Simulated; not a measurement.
# Fe2Nb2O8, PBE: a self-consistent calculation at fixed positions

Program: an electronic-structure code (development build), plane waves with its own PAW datasets. The cell is strained, with displaced atoms. It was generated, and needn't be a real material.

## Input

Lengths are in Å, energies in eV and positions fractional. Keys for the starting density, mixing and convergence are left out.

```yaml
crystal:
  lattice:
    - [4.752187, -0.006992, 0.010113]
    - [-0.007853, 5.41742, 0.03588]
    - [0.004767, 0.02968, 4.725258]
  atoms:
    - { symbol: Fe, position: [0.233703, 0.638178, 0.483111] }
    - { symbol: Fe, position: [0.771245, 0.333836, 0.52371] }
    - { symbol: Nb, position: [0.258019, 0.168658, 0.007031] }
    - { symbol: Nb, position: [0.748576, 0.804508, 0.999702] }
    - { symbol: O, position: [0.909195, 0.102955, 0.751289] }
    - { symbol: O, position: [0.576692, 0.123722, 0.202142] }
    - { symbol: O, position: [0.054107, 0.879146, 0.23086] }
    - { symbol: O, position: [0.417518, 0.888467, 0.773847] }
    - { symbol: O, position: [0.401938, 0.409575, 0.750698] }
    - { symbol: O, position: [0.067134, 0.386341, 0.251577] }
    - { symbol: O, position: [0.561368, 0.594142, 0.250925] }
    - { symbol: O, position: [0.90314, 0.622382, 0.724719] }
kpoints:
  mp_grid: { grid: [4, 4, 4], shift: [0.0, 0.0, 0.0] }
magnetization:
  spin_polarized: false
scf:
  occupations: { method: fermi_dirac }
  lower_state_search: "off"
hamiltonian:
  pseudopotentials: { kind: paw }
  xc: pbe
basis:
  ecutwfc: 420
```

## Result

- Free energy: -22606.7060 eV per cell, -1883.8922 eV per atom (its zero depends on the PAW datasets)
- Energy extrapolated to zero smearing: -22606.5198 eV per cell
- Valence electrons: 106
- k-points at the start of the run: 36
- Spin: not polarised

Electrons near each atom are the smooth valence density's integral over a sphere (radii in Å: Fe 1.40, Nb 1.40, O 0.95). The spheres may overlap, only waves up to 11 Å⁻¹ are summed, and the values aren't ionic charges.

| Atom | Electrons |
|---|---|
| Fe 1 | 16.47 |
| Fe 2 | 16.44 |
| Nb 3 | 12.49 |
| Nb 4 | 12.64 |
| O 5 | 5.78 |
| O 6 | 5.83 |
| O 7 | 5.82 |
| O 8 | 5.76 |
| O 9 | 5.74 |
| O 10 | 5.78 |
| O 11 | 5.77 |
| O 12 | 5.83 |

Long-wave Fourier components of the smooth valence density, as its integral over the cell times exp(-iG·r), in electrons:

| h k l | d, Å | Re | Im |
|---|---|---|---|
| 0 1 0 | 5.417 | -8.52 | -0.20 |
| 1 0 0 | 4.752 | 2.70 | 0.66 |
| 0 0 1 | 4.725 | -5.85 | 0.37 |
| 0 1 1 | 3.584 | 24.1 | 1.74 |
| 1 -1 0 | 3.578 | -6.41 | 1.35 |
| 1 1 0 | 3.567 | 5.03 | 1.94 |
| 0 1 -1 | 3.538 | 22.0 | 0.35 |
| 1 0 1 | 3.356 | -8.39 | -0.53 |
| 1 0 -1 | 3.345 | -2.06 | 0.18 |
| 1 1 1 | 2.862 | -24.9 | -1.16 |
| 1 -1 -1 | 2.861 | 28.8 | -2.86 |
| 1 -1 1 | 2.844 | 28.7 | -3.70 |
| 1 1 -1 | 2.832 | -29.1 | -1.17 |
| 0 2 0 | 2.708 | -8.57 | -2.56 |

This state isn't known to be the ground state.
